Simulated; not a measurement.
# Al2P2B2LuCo2, a composed functional: a self-consistent calculation at fixed positions

Program: an electronic-structure code (development build), plane waves with its own PAW datasets. The cell is a stack of two films. It was generated, and needn't be a real material.

## Input

Lengths are in Å, energies in eV and positions fractional. Keys for the starting density, mixing and convergence are left out.

```yaml
crystal:
  lattice:
    - [3.760902, 0.008837, -0.00896]
    - [-0.008837, -3.755983, -9.8e-05]
    - [-0.025335, 0.000276, 10.662351]
  atoms:
    - { symbol: Al, position: [0.62878, 0.711258, 0.057496] }
    - { symbol: Al, position: [0.134583, 0.23123, 0.330911] }
    - { symbol: P, position: [0.63969, 0.201643, 0.203896] }
    - { symbol: P, position: [0.150049, 0.721614, 0.473672] }
    - { symbol: B, position: [0.133905, 0.479821, 0.624685] }
    - { symbol: B, position: [0.647908, 0.001663, 0.812233] }
    - { symbol: Lu, position: [0.173789, 0.501699, 0.925668] }
    - { symbol: Co, position: [0.16234, 0.036305, 0.722219] }
    - { symbol: Co, position: [0.655263, 0.502453, 0.719304] }
kpoints:
  mp_grid: { grid: [5, 5, 2], shift: [0.5, 0.5, 0.0] }
magnetization:
  spin_polarized: false
scf:
  occupations: { method: fermi_dirac }
  lower_state_search: "off"
hamiltonian:
  pseudopotentials: { kind: paw }
  xc: { exchange: r2scan, correlation: pbe }
basis:
  ecutwfc: 500
```

## Result

- Free energy: -27914.0147 eV per cell, -3101.5572 eV per atom (its zero depends on the PAW datasets)
- Energy extrapolated to zero smearing: -27913.9411 eV per cell
- Valence electrons: 81
- k-points at the start of the run: 26
- Spin: not polarised

Electrons near each atom are the smooth valence density's integral over a sphere (radii in Å: Al 1.40, P 1.39, B 1.15, Lu 1.40, Co 1.39). The spheres may overlap, only waves up to 11 Å⁻¹ are summed, and the values aren't ionic charges.

| Atom | Electrons |
|---|---|
| Al 1 | 2.44 |
| Al 2 | 2.26 |
| P 3 | 4.75 |
| P 4 | 4.70 |
| B 5 | 3.01 |
| B 6 | 2.72 |
| Lu 7 | 23.07 |
| Co 8 | 17.07 |
| Co 9 | 16.98 |

Long-wave Fourier components of the smooth valence density, as its integral over the cell times exp(-iG·r), in electrons:

| h k l | d, Å | Re | Im |
|---|---|---|---|
| 0 0 1 | 10.662 | 12.5 | 39.5 |
| 0 0 2 | 5.331 | -16.5 | 5.25 |
| 1 0 0 | 3.761 | 8.13 | -17.3 |
| 0 1 0 | 3.756 | -19.4 | -2.84 |
| 0 0 3 | 3.554 | 14.1 | -4.53 |
| 1 0 -1 | 3.552 | -4.62 | -14.5 |
| 0 1 -1 | 3.543 | -14.9 | 8.21 |
| 0 1 1 | 3.542 | -13.5 | -9.81 |
| 1 0 1 | 3.541 | 12.7 | -5.97 |
| 1 0 -2 | 3.080 | -5.46 | -18.6 |
| 0 1 -2 | 3.071 | -10.1 | 18.3 |
| 0 1 2 | 3.070 | -14.3 | -4.66 |
| 1 0 2 | 3.066 | 19.9 | -4.82 |
| 0 0 4 | 2.666 | 13.4 | 31.5 |

This state isn't known to be the ground state.
